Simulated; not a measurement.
# Te2Pd2Rb2Bi, PBE +U with spin-orbit coupling: a self-consistent calculation at fixed positions

Program: an electronic-structure code (development build), plane waves with its own PAW datasets. The cell is a crystal's, with a point defect. It was generated, and needn't be a real material.

## Input

Lengths are in Å, energies in eV and positions fractional. Keys for the starting density, mixing and convergence are left out.

```yaml
crystal:
  lattice:
    - [6.20315, 0.030524, -0.011055]
    - [0.026112, 5.044746, 0.006804]
    - [-0.013419, 0.009654, 7.299022]
  atoms:
    - { symbol: Te, position: [0.264398, 0.038582, 0.291302] }
    - { symbol: Te, position: [0.74822, 0.027992, 0.7107] }
    - { symbol: Pd, position: [0.978213, 0.959099, 0.993664], spin: 1, spin_axis: [-0.00184, 0.00132, 1.0] }
    - { symbol: Pd, position: [0.512106, 0.98423, 0.975486], spin: 1, spin_axis: [-0.00184, 0.00132, 1.0] }
    - { symbol: Rb, position: [0.256189, 0.499515, 0.705582] }
    - { symbol: Rb, position: [0.766178, 0.519854, 0.262553] }
    - { symbol: Bi, position: [0.226827, 0.535351, 0.144838] }
kpoints:
  mp_grid: { grid: [3, 4, 3], shift: [0.0, 0.5, 0.5] }
magnetization:
  noncollinear: true
  spin_orbit: true
scf:
  occupations: { method: fermi_dirac }
hamiltonian:
  pseudopotentials: { kind: paw_fr }
  xc: pbe
  hubbard:
    projectors: all-electron-ortho-atomic
    sites: [{ species: Pd, l: d, u_eff: 2.82 }]
basis:
  ecutwfc: 420
```

## Result

- Free energy: -46889.3968 eV per cell, -6698.4853 eV per atom (its zero depends on the PAW datasets)
- Energy extrapolated to zero smearing: -46889.3426 eV per cell
- Valence electrons: 101
- k-points at the start of the run: 36
- Spin: spinor wavefunctions, with every site's spin moment under 0.01 μB

Electrons near each atom are the smooth valence density's integral over a sphere (radii in Å: Te 1.40, Pd 1.40, Rb 1.40, Bi 1.40). The spheres may overlap, only waves up to 11 Å⁻¹ are summed, and the values aren't ionic charges.

| Atom | Electrons |
|---|---|
| Te 1 | 14.20 |
| Te 2 | 14.22 |
| Pd 3 | 17.32 |
| Pd 4 | 17.34 |
| Rb 5 | 7.47 |
| Rb 6 | 7.51 |
| Bi 7 | 13.04 |

Eigenvalues of the Hubbard occupation matrices (spin and orbital together):

- Pd 3 4d: 0.91 0.91 0.94 0.94 0.97 0.97 0.99 0.99 0.99 0.99
- Pd 4 4d: 0.90 0.90 0.95 0.95 0.97 0.97 0.98 0.98 0.99 0.99

Long-wave Fourier components of the smooth valence density, as its integral over the cell times exp(-iG·r), in electrons:

| h k l | d, Å | Re | Im |
|---|---|---|---|
| 0 0 1 | 7.299 | 31.4 | -7.28 |
| 1 0 0 | 6.203 | 0.76 | -8.86 |
| 0 1 0 | 5.045 | 31.2 | 3.41 |
| 1 0 -1 | 4.735 | 22.6 | 0.63 |
| 1 0 1 | 4.718 | -19.7 | -5.19 |
| 0 1 1 | 4.155 | 19.1 | 18.8 |
| 0 1 -1 | 4.145 | 16.2 | -3.52 |
| 1 1 0 | 3.933 | -3.19 | 15.7 |
| 1 -1 0 | 3.894 | -3.51 | 9.99 |
| 0 0 2 | 3.650 | -4.85 | -5.79 |
| 1 1 -1 | 3.463 | 22.1 | 5.08 |
| 1 1 1 | 3.462 | -21.9 | 13.5 |
| 1 -1 -1 | 3.442 | 21.3 | 7.23 |
| 1 -1 1 | 3.430 | -24.7 | 2.79 |

This state isn't known to be the ground state.
